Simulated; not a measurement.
# Na2In6P6, a composed functional: a self-consistent calculation at fixed positions

Program: an electronic-structure code (development build), plane waves with its own PAW datasets. The cell is a known structure type with other elements put in, then strained and with its atoms displaced. It was generated, and needn't be a real material.

## Input

Lengths are in Å, energies in eV and positions fractional. Keys for the starting density, mixing and convergence are left out.

```yaml
crystal:
  lattice:
    - [3.881983, -0.002121, -0.001491]
    - [-0.004914, 9.02644, 0.011254]
    - [-0.004247, 0.013831, 11.054069]
  atoms:
    - { symbol: Na, position: [0.016391, 0.365852, 0.985752] }
    - { symbol: Na, position: [0.017006, 0.633204, 0.502448] }
    - { symbol: In, position: [0.486281, 0.185757, 0.404232] }
    - { symbol: In, position: [0.488661, 0.80894, 0.902393] }
    - { symbol: In, position: [0.978393, 0.711628, 0.223342] }
    - { symbol: In, position: [0.977632, 0.298342, 0.718119] }
    - { symbol: In, position: [0.009987, 0.004395, 0.141921] }
    - { symbol: In, position: [0.008301, 0.010213, 0.658682] }
    - { symbol: P, position: [0.027442, 0.227052, 0.283866] }
    - { symbol: P, position: [0.986142, 0.767354, 0.784016] }
    - { symbol: P, position: [0.49476, 0.059713, 0.007366] }
    - { symbol: P, position: [0.484779, 0.939915, 0.499217] }
    - { symbol: P, position: [0.484181, 0.627184, 0.069272] }
    - { symbol: P, position: [0.502231, 0.367432, 0.575377] }
kpoints:
  mp_grid: { grid: [5, 2, 2], shift: [0.0, 0.0, 0.5] }
magnetization:
  spin_polarized: false
scf:
  occupations: { method: fermi_dirac }
  lower_state_search: "off"
hamiltonian:
  pseudopotentials: { kind: paw }
  xc: { exchange: { rpbe: 0.41, rpw86: 0.59 }, correlation: pbesol }
basis:
  ecutwfc: 420
```

## Result

- Free energy: -41424.5800 eV per cell, -2958.8986 eV per atom (its zero depends on the PAW datasets)
- Energy extrapolated to zero smearing: -41424.4321 eV per cell
- Valence electrons: 126
- k-points at the start of the run: 10
- Spin: not polarised

Electrons near each atom are the smooth valence density's integral over a sphere (radii in Å: Na 1.40, In 1.40, P 1.39). The spheres may overlap, only waves up to 11 Å⁻¹ are summed, and the values aren't ionic charges.

| Atom | Electrons |
|---|---|
| Na 1 | 8.18 |
| Na 2 | 8.17 |
| In 3 | 11.83 |
| In 4 | 11.80 |
| In 5 | 11.41 |
| In 6 | 11.52 |
| In 7 | 11.62 |
| In 8 | 11.51 |
| P 9 | 4.63 |
| P 10 | 4.61 |
| P 11 | 4.50 |
| P 12 | 4.36 |
| P 13 | 4.38 |
| P 14 | 4.46 |

Long-wave Fourier components of the smooth valence density, as its integral over the cell times exp(-iG·r), in electrons:

| h k l | d, Å | Re | Im |
|---|---|---|---|
| 0 0 1 | 11.054 | 0.62 | 1.64 |
| 0 1 0 | 9.026 | 18.7 | -0.87 |
| 0 1 1 | 7.000 | 5.62 | 12.5 |
| 0 1 -1 | 6.983 | -4.04 | 14.7 |
| 0 0 2 | 5.527 | 1.78 | -9.93 |
| 0 1 2 | 4.719 | -6.76 | -6.79 |
| 0 1 -2 | 4.708 | -5.30 | 6.71 |
| 0 2 0 | 4.513 | -14.9 | -1.44 |
| 0 2 1 | 4.182 | -20.4 | 15.3 |
| 0 2 -1 | 4.175 | 22.0 | 14.3 |
| 1 0 0 | 3.882 | 26.8 | -2.34 |
| 0 0 3 | 3.685 | 1.32 | -0.37 |
| 1 0 -1 | 3.664 | 1.30 | -1.21 |
| 1 0 1 | 3.662 | -0.43 | 1.26 |

This state isn't known to be the ground state.
